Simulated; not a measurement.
# CAgCs2Cl6, r2SCAN with spin-orbit coupling: a self-consistent calculation at fixed positions

Program: an electronic-structure code (development build), plane waves with its own PAW datasets. The cell is a known structure type with other elements put in, then strained and with its atoms displaced. It was generated, and needn't be a real material.

## Input

Lengths are in Å, energies in eV and positions fractional. Keys for the starting density, mixing and convergence are left out.

```yaml
crystal:
  lattice:
    - [0.002356, 7.129727, -0.003302]
    - [7.151132, 0.002356, 0.028101]
    - [3.555782, 3.568504, -5.317982]
  atoms:
    - { symbol: C, position: [0.998747, 0.002004, 0.987532] }
    - { symbol: Ag, position: [0.516964, 0.528023, 0.992419] }
    - { symbol: Cs, position: [0.734326, 0.232301, 0.533954] }
    - { symbol: Cs, position: [0.24772, 0.771981, 0.495796] }
    - { symbol: Cl, position: [0.301187, 0.280125, 0.437417] }
    - { symbol: Cl, position: [0.707273, 0.707411, 0.562179] }
    - { symbol: Cl, position: [0.231854, 0.228059, 0.986286] }
    - { symbol: Cl, position: [0.209711, 0.774313, 0.025434] }
    - { symbol: Cl, position: [0.79147, 0.781377, 0.994988] }
    - { symbol: Cl, position: [0.777633, 0.221816, 0.007379] }
kpoints:
  mp_grid: { grid: [3, 3, 4], shift: [0.0, 0.0, 0.5] }
magnetization:
  noncollinear: true
  spin_orbit: true
scf:
  occupations: { method: fermi_dirac, width: 0.0456 }
hamiltonian:
  pseudopotentials: { kind: paw_fr }
  xc: r2scan
basis:
  ecutwfc: 500
```

## Result

- Free energy: -25699.8729 eV per cell, -2569.9873 eV per atom (its zero depends on the PAW datasets)
- Energy extrapolated to zero smearing: -25699.8595 eV per cell
- Valence electrons: 83
- k-points at the start of the run: 18
- Spin: spinor wavefunctions, with every site's spin moment under 0.01 μB

Electrons near each atom are the smooth valence density's integral over a sphere (radii in Å: C 1.06, Ag 1.40, Cs 1.40, Cl 1.28). The spheres may overlap, only waves up to 11 Å⁻¹ are summed, and the values aren't ionic charges.

| Atom | Electrons |
|---|---|
| C 1 | 2.98 |
| Ag 2 | 18.00 |
| Cs 3 | 6.69 |
| Cs 4 | 6.68 |
| Cl 5 | 6.22 |
| Cl 6 | 6.25 |
| Cl 7 | 6.13 |
| Cl 8 | 6.15 |
| Cl 9 | 6.18 |
| Cl 10 | 6.14 |

Long-wave Fourier components of the smooth valence density, as its integral over the cell times exp(-iG·r), in electrons:

| h k l | d, Å | Re | Im |
|---|---|---|---|
| 0 1 0 | 5.960 | -10.5 | 2.66 |
| 1 0 1 | 5.929 | -11.3 | 1.10 |
| 1 0 0 | 5.924 | -12.8 | 1.73 |
| 0 1 1 | 5.917 | -10.5 | 2.04 |
| 0 0 1 | 5.330 | 19.4 | 1.65 |
| 1 1 1 | 5.051 | 18.8 | -2.92 |
| 1 -1 0 | 5.047 | 19.3 | -1.12 |
| 1 -1 1 | 3.676 | 16.7 | 3.05 |
| 1 1 0 | 3.675 | 17.1 | -2.42 |
| 1 1 2 | 3.657 | 16.5 | -5.05 |
| 1 -1 -1 | 3.654 | 17.6 | 0.09 |
| 0 2 1 | 3.575 | 16.3 | -3.76 |
| 2 0 1 | 3.565 | 16.7 | -1.53 |
| 0 1 -1 | 3.192 | -5.87 | 2.75 |

This state isn't known to be the ground state.
